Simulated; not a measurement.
# Pb2Au2Ho2, PBE: a self-consistent calculation at fixed positions

Program: an electronic-structure code (development build), plane waves with its own PAW datasets. The cell is strained, with displaced atoms. It was generated, and needn't be a real material.

## Input

Lengths are in Å, energies in eV and positions fractional. Keys for the starting density, mixing and convergence are left out.

```yaml
crystal:
  lattice:
    - [-3.380324, -0.07569, 3.243629]
    - [3.474085, -0.00966, 3.33739]
    - [0.06603, 6.684665, -0.08535]
  atoms:
    - { symbol: Pb, position: [0.978329, 0.968694, 0.982338] }
    - { symbol: Pb, position: [0.495125, 0.484745, 0.492223] }
    - { symbol: Au, position: [0.946491, 0.477262, 0.2365] }
    - { symbol: Au, position: [0.489444, 0.998274, 0.738386] }
    - { symbol: Ho, position: [0.989675, 0.997361, 0.532703] }
    - { symbol: Ho, position: [0.495725, 0.484354, 0.971465] }
kpoints:
  mp_grid: { grid: [4, 4, 3], shift: [0.0, 0.5, 0.5] }
magnetization:
  spin_polarized: false
scf:
  occupations: { method: fermi_dirac }
  lower_state_search: "off"
hamiltonian:
  pseudopotentials: { kind: paw }
  xc: pbe
basis:
  ecutwfc: 420
```

## Result

- Free energy: -72748.1095 eV per cell, -12124.6849 eV per atom (its zero depends on the PAW datasets)
- Energy extrapolated to zero smearing: -72747.3928 eV per cell
- Valence electrons: 108
- k-points at the start of the run: 24
- Spin: not polarised

Electrons near each atom are the smooth valence density's integral over a sphere (radii in Å: Pb 1.40, Au 1.40, Ho 1.40). The spheres may overlap, only waves up to 11 Å⁻¹ are summed, and the values aren't ionic charges.

| Atom | Electrons |
|---|---|
| Pb 1 | 12.19 |
| Pb 2 | 12.17 |
| Au 3 | 17.97 |
| Au 4 | 18.14 |
| Ho 5 | 19.07 |
| Ho 6 | 19.04 |

Long-wave Fourier components of the smooth valence density, as its integral over the cell times exp(-iG·r), in electrons:

| h k l | d, Å | Re | Im |
|---|---|---|---|
| 0 0 1 | 6.682 | 0.24 | 7.95 |
| 0 1 0 | 4.813 | 0.09 | -2.40 |
| 1 0 0 | 4.679 | -0.95 | 5.84 |
| 0 1 -1 | 3.915 | -12.4 | -29.2 |
| 0 1 1 | 3.896 | -16.8 | 30.7 |
| 1 0 -1 | 3.892 | -15.4 | 26.1 |
| 1 0 1 | 3.776 | -4.81 | -24.4 |
| 1 -1 0 | 3.426 | 20.7 | -4.65 |
| 0 0 2 | 3.341 | 18.0 | -2.11 |
| 1 1 0 | 3.289 | 20.7 | -0.14 |
| 1 -1 -1 | 3.074 | 1.45 | -7.33 |
| 1 -1 1 | 3.024 | -1.65 | 3.77 |
| 1 1 -1 | 2.982 | 4.82 | -2.66 |
| 1 1 1 | 2.921 | -5.52 | 5.87 |

This state isn't known to be the ground state.
